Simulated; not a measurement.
# AuAs3F6, PBE: a self-consistent calculation at fixed positions

Program: an electronic-structure code (development build), plane waves with its own PAW datasets. The cell is a known structure type with other elements put in, then strained and with its atoms displaced. It was generated, and needn't be a real material.

## Input

Lengths are in Å, energies in eV and positions fractional. Keys for the starting density, mixing and convergence are left out.

```yaml
crystal:
  lattice:
    - [3.470865, -0.054262, -0.093441]
    - [-0.165794, 5.573059, -0.216098]
    - [-1.657376, -0.372129, 6.776322]
  atoms:
    - { symbol: Au, position: [0.986705, 0.975048, 0.991596] }
    - { symbol: As, position: [0.352239, 0.475803, 0.253691] }
    - { symbol: As, position: [0.611853, 0.506721, 0.751449] }
    - { symbol: F, position: [0.1996, 0.291339, 0.912029] }
    - { symbol: F, position: [0.790918, 0.672945, 0.091291] }
    - { symbol: F, position: [0.515832, 0.74036, 0.464426] }
    - { symbol: F, position: [0.569961, 0.242995, 0.521874] }
    - { symbol: F, position: [0.130034, 0.825475, 0.796896] }
    - { symbol: F, position: [0.868135, 0.1976, 0.204582] }
    - { symbol: As, position: [0.967993, 0.025475, 0.518839] }
kpoints:
  mp_grid: { grid: [5, 3, 3], shift: [0.5, 0.5, 0.5] }
magnetization:
  spin_polarized: false
scf:
  occupations: { method: fermi_dirac }
  lower_state_search: "off"
hamiltonian:
  pseudopotentials: { kind: paw }
  xc: pbe
basis:
  ecutwfc: 420
```

## Result

- Free energy: -32553.4613 eV per cell, -3255.3461 eV per atom (its zero depends on the PAW datasets)
- Energy extrapolated to zero smearing: -32553.3686 eV per cell
- Valence electrons: 106
- k-points at the start of the run: 23
- Spin: not polarised

Electrons near each atom are the smooth valence density's integral over a sphere (radii in Å: Au 1.40, As 1.40, F 0.96). The spheres may overlap, only waves up to 11 Å⁻¹ are summed, and the values aren't ionic charges.

| Atom | Electrons |
|---|---|
| Au 1 | 18.69 |
| As 2 | 13.76 |
| As 3 | 13.63 |
| F 4 | 6.68 |
| F 5 | 6.69 |
| F 6 | 6.71 |
| F 7 | 6.76 |
| F 8 | 6.90 |
| F 9 | 6.73 |
| As 10 | 13.94 |

Long-wave Fourier components of the smooth valence density, as its integral over the cell times exp(-iG·r), in electrons:

| h k l | d, Å | Re | Im |
|---|---|---|---|
| 0 0 1 | 6.708 | 5.44 | 1.83 |
| 0 1 0 | 5.547 | 3.29 | -1.84 |
| 0 1 -1 | 4.499 | 5.57 | 0.16 |
| 0 1 1 | 4.081 | -3.95 | 7.15 |
| 1 0 -1 | 3.373 | 19.7 | -4.51 |
| 0 0 2 | 3.354 | 7.61 | 0.46 |
| 1 0 0 | 3.343 | 8.91 | 4.54 |
| 0 1 -2 | 3.005 | 36.1 | 1.38 |
| 1 -1 0 | 2.954 | 37.9 | 3.01 |
| 1 -1 -1 | 2.908 | -10.3 | -8.45 |
| 1 1 -1 | 2.857 | -15.6 | -3.78 |
| 1 1 0 | 2.780 | 32.5 | 2.38 |
| 0 2 0 | 2.773 | 13.0 | 0.72 |
| 1 0 -2 | 2.766 | 4.82 | 8.41 |

This state isn't known to be the ground state.
